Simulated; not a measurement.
# I4Zn2, PBEsol: a self-consistent calculation at fixed positions

Program: an electronic-structure code (development build), plane waves with its own PAW datasets. The cell is a known structure type with other elements put in, then strained and with its atoms displaced. It was generated, and needn't be a real material.

## Input

Lengths are in Å, energies in eV and positions fractional. Keys for the starting density, mixing and convergence are left out.

```yaml
crystal:
  lattice:
    - [-0.049888, 6.145252, -0.05083]
    - [6.22447, -0.049888, -0.024875]
    - [3.111092, 3.096317, -5.881777]
  atoms:
    - { symbol: I, position: [0.330303, 0.399789, 0.767491] }
    - { symbol: I, position: [0.649959, 0.101763, 0.254025] }
    - { symbol: I, position: [0.893678, 0.864385, 0.740628] }
    - { symbol: I, position: [0.080108, 0.552182, 0.288877] }
    - { symbol: Zn, position: [0.981563, 0.965683, 0.009597] }
    - { symbol: Zn, position: [0.772172, 0.284494, 0.462649] }
kpoints:
  mp_grid: { grid: [4, 4, 3], shift: [0.0, 0.5, 0.5] }
magnetization:
  spin_polarized: false
scf:
  occupations: { method: gaussian, width: 0.0149 }
  lower_state_search: "off"
hamiltonian:
  pseudopotentials: { kind: paw }
  xc: pbesol
basis:
  ecutwfc: 420
```

## Result

- Free energy: -36291.5828 eV per cell, -6048.5971 eV per atom (its zero depends on the PAW datasets)
- Energy extrapolated to zero smearing: -36291.5828 eV per cell
- Valence electrons: 92
- k-points at the start of the run: 24
- Spin: not polarised

Electrons near each atom are the smooth valence density's integral over a sphere (radii in Å: I 1.40, Zn 1.40). The spheres may overlap, only waves up to 11 Å⁻¹ are summed, and the values aren't ionic charges.

| Atom | Electrons |
|---|---|
| I 1 | 15.06 |
| I 2 | 15.17 |
| I 3 | 15.09 |
| I 4 | 15.46 |
| Zn 5 | 11.19 |
| Zn 6 | 11.81 |

Long-wave Fourier components of the smooth valence density, as the integral over the cell of the density times exp(-iG·r), in electrons:

| h k l | d, Å | Re | Im |
|---|---|---|---|
| 0 0 1 | 5.843 | -2.85 | -2.68 |
| 0 1 1 | 5.512 | 4.88 | 9.13 |
| 1 0 1 | 5.476 | 15.7 | -9.73 |
| 0 1 0 | 5.474 | 3.73 | -9.61 |
| 1 0 0 | 5.401 | 20.2 | 12.5 |
| 1 -1 0 | 4.408 | -0.59 | 7.57 |
| 1 1 1 | 4.337 | -1.90 | 9.25 |
| 1 -1 1 | 3.530 | 23.7 | 44.9 |
| 1 1 2 | 3.512 | 19.7 | -42.4 |
| 1 -1 -1 | 3.509 | 18.9 | -45.0 |
| 1 1 0 | 3.454 | 8.49 | 41.8 |
| 1 0 2 | 3.315 | 5.30 | 8.66 |
| 0 1 2 | 3.314 | 13.8 | -13.3 |
| 0 1 -1 | 3.290 | 18.0 | 8.60 |

This state isn't known to be the ground state.
